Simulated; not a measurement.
# LiCuO2, a composed functional: a self-consistent calculation at fixed positions

Program: an electronic-structure code (development build), plane waves with its own PAW datasets. The cell is a crystal's, with a point defect. It was generated, and needn't be a real material.

## Input

Lengths are in Å, energies in eV and positions fractional. Keys for the starting density, mixing and convergence are left out.

```yaml
crystal:
  lattice:
    - [0.055858, 2.863551, 0.02401]
    - [3.602198, 0.07137, 0.002523]
    - [1.825791, 1.428101, -4.785221]
  atoms:
    - { symbol: Li, position: [0.297921, 0.784701, 0.442563] }
    - { symbol: Cu, position: [0.991852, 0.496111, 0.996385], spin: 1.0 }
    - { symbol: O, position: [0.359949, 0.363148, 0.2791] }
    - { symbol: O, position: [0.635046, 0.639103, 0.709969] }
kpoints:
  mp_grid: { grid: [6, 5, 4], shift: [0, 0, 0] }
magnetization:
  spin_polarized: true
scf:
  occupations: { method: fermi_dirac, width: 0.0427 }
hamiltonian:
  pseudopotentials: { kind: paw }
  xc:
    exchange: pbe
    correlation: pbe
    exx: { coeff: 0.402, omega: 0.242 }
basis:
  ecutwfc: 420
```

## Result

- Free energy: -7960.7494 eV per cell, -1990.1873 eV per atom (its zero depends on the PAW datasets)
- Energy extrapolated to zero smearing: -7960.7494 eV per cell
- Valence electrons: 34
- k-points at the start of the run: 62
- Spin: collinear
- Total spin moment of the cell: about 2.0 μB

Electrons near each atom are the smooth valence density's integral over a sphere (radii in Å: Li 1.40, Cu 1.40, O 0.95). The spheres may overlap, only waves up to 11 Å⁻¹ are summed, and the values aren't ionic charges. The spin moments are the program's own, from other spheres that don't overlap.

| Atom | Electrons | Spin moment, μB |
|---|---|---|
| Li 1 | 3.84 | 0.00 |
| Cu 2 | 18.83 | 0.78 |
| O 3 | 5.66 | 0.29 |
| O 4 | 5.50 | 0.82 |

Long-wave Fourier components of the smooth valence density, as its integral over the cell times exp(-iG·r), in electrons:

| h k l | d, Å | Re | Im |
|---|---|---|---|
| 0 0 1 | 4.798 | 12.1 | -0.79 |
| 0 1 0 | 3.372 | -21.0 | 1.51 |
| 0 1 1 | 3.370 | -20.7 | -2.74 |
| 1 0 0 | 2.755 | 7.85 | -1.27 |
| 1 0 1 | 2.730 | 8.63 | 2.74 |
| 0 0 2 | 2.399 | 7.52 | 1.28 |
| 0 1 -1 | 2.392 | -7.21 | -1.70 |
| 0 1 2 | 2.390 | -6.88 | 0.98 |
| 1 1 1 | 2.284 | -7.03 | -0.67 |
| 1 -1 0 | 2.199 | -7.05 | -0.04 |
| 1 0 -1 | 2.151 | 18.7 | 1.38 |
| 1 0 2 | 2.115 | 18.2 | 0.31 |
| 1 1 0 | 2.074 | -11.4 | -1.61 |
| 1 1 2 | 2.051 | -11.7 | -1.27 |

This state isn't known to be the ground state.
